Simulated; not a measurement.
# IHgO4Bi2, PBE0: a self-consistent calculation at fixed positions

Program: an electronic-structure code (development build), plane waves with its own PAW datasets. The cell is a known structure type with other elements put in, then strained and with its atoms displaced. It was generated, and needn't be a real material.

## Input

Lengths are in Å, energies in eV and positions fractional. Keys for the starting density, mixing and convergence are left out.

```yaml
crystal:
  lattice:
    - [3.940656, -0.097821, -0.013961]
    - [-0.097821, 3.883788, -0.002722]
    - [-0.034348, -0.006696, 9.539511]
  atoms:
    - { symbol: I, position: [0.01123, 0.005473, 0.496939] }
    - { symbol: Hg, position: [0.9928, 0.995215, 0.000157] }
    - { symbol: O, position: [0.504138, 0.00364, 0.858153] }
    - { symbol: O, position: [0.992592, 0.508851, 0.858065] }
    - { symbol: O, position: [0.481441, 0.998377, 0.138247] }
    - { symbol: O, position: [0.982123, 0.495473, 0.133003] }
    - { symbol: Bi, position: [0.514007, 0.488577, 0.737009] }
    - { symbol: Bi, position: [0.483067, 0.504837, 0.258622] }
kpoints:
  mp_grid: { grid: [4, 4, 1], shift: [0, 0, 0] }
magnetization:
  spin_polarized: false
scf:
  occupations: { method: fermi_dirac, width: 0.0818 }
hamiltonian:
  pseudopotentials: { kind: paw }
  xc: pbe0
basis:
  ecutwfc: 420
```

## Result

The hybrid ran on the mesh above. Its free energy and density were then corrected to a 5×5×2 mesh, by adding the change that a PBE run showed between the two meshes.

- Free energy: -48387.7495 eV per cell, -6048.4687 eV per atom (its zero depends on the PAW datasets)
- Valence electrons: 91
- k-points at the start of the run: 10
- Spin: not polarised

Electrons near each atom are the smooth valence density's integral over a sphere (radii in Å: I 1.40, Hg 1.40, O 0.95, Bi 1.40). The spheres may overlap, only waves up to 11 Å⁻¹ are summed, and the values aren't ionic charges.

| Atom | Electrons |
|---|---|
| I 1 | 15.14 |
| Hg 2 | 18.45 |
| O 3 | 5.62 |
| O 4 | 5.59 |
| O 5 | 5.63 |
| O 6 | 5.58 |
| Bi 7 | 12.65 |
| Bi 8 | 12.63 |

Long-wave Fourier components of the smooth valence density, as its integral over the cell times exp(-iG·r), in electrons:

| h k l | d, Å | Re | Im |
|---|---|---|---|
| 0 0 1 | 9.539 | 16.1 | -0.05 |
| 0 0 2 | 4.770 | 4.16 | -0.25 |
| 1 0 0 | 3.937 | 7.51 | -0.04 |
| 0 1 0 | 3.880 | 7.66 | -0.30 |
| 1 0 -1 | 3.648 | 6.09 | 1.83 |
| 1 0 1 | 3.630 | 1.87 | 1.56 |
| 0 1 -1 | 3.596 | 3.09 | 1.21 |
| 0 1 1 | 3.592 | 4.53 | 0.59 |
| 0 0 3 | 3.180 | -10.2 | -1.45 |
| 1 0 -2 | 3.047 | 38.9 | -0.78 |
| 1 0 2 | 3.026 | 38.5 | 0.74 |
| 0 1 -2 | 3.012 | 38.2 | -0.53 |
| 0 1 2 | 3.007 | 37.5 | 1.14 |
| 1 -1 0 | 2.835 | 18.8 | -1.58 |

This state isn't known to be the ground state.
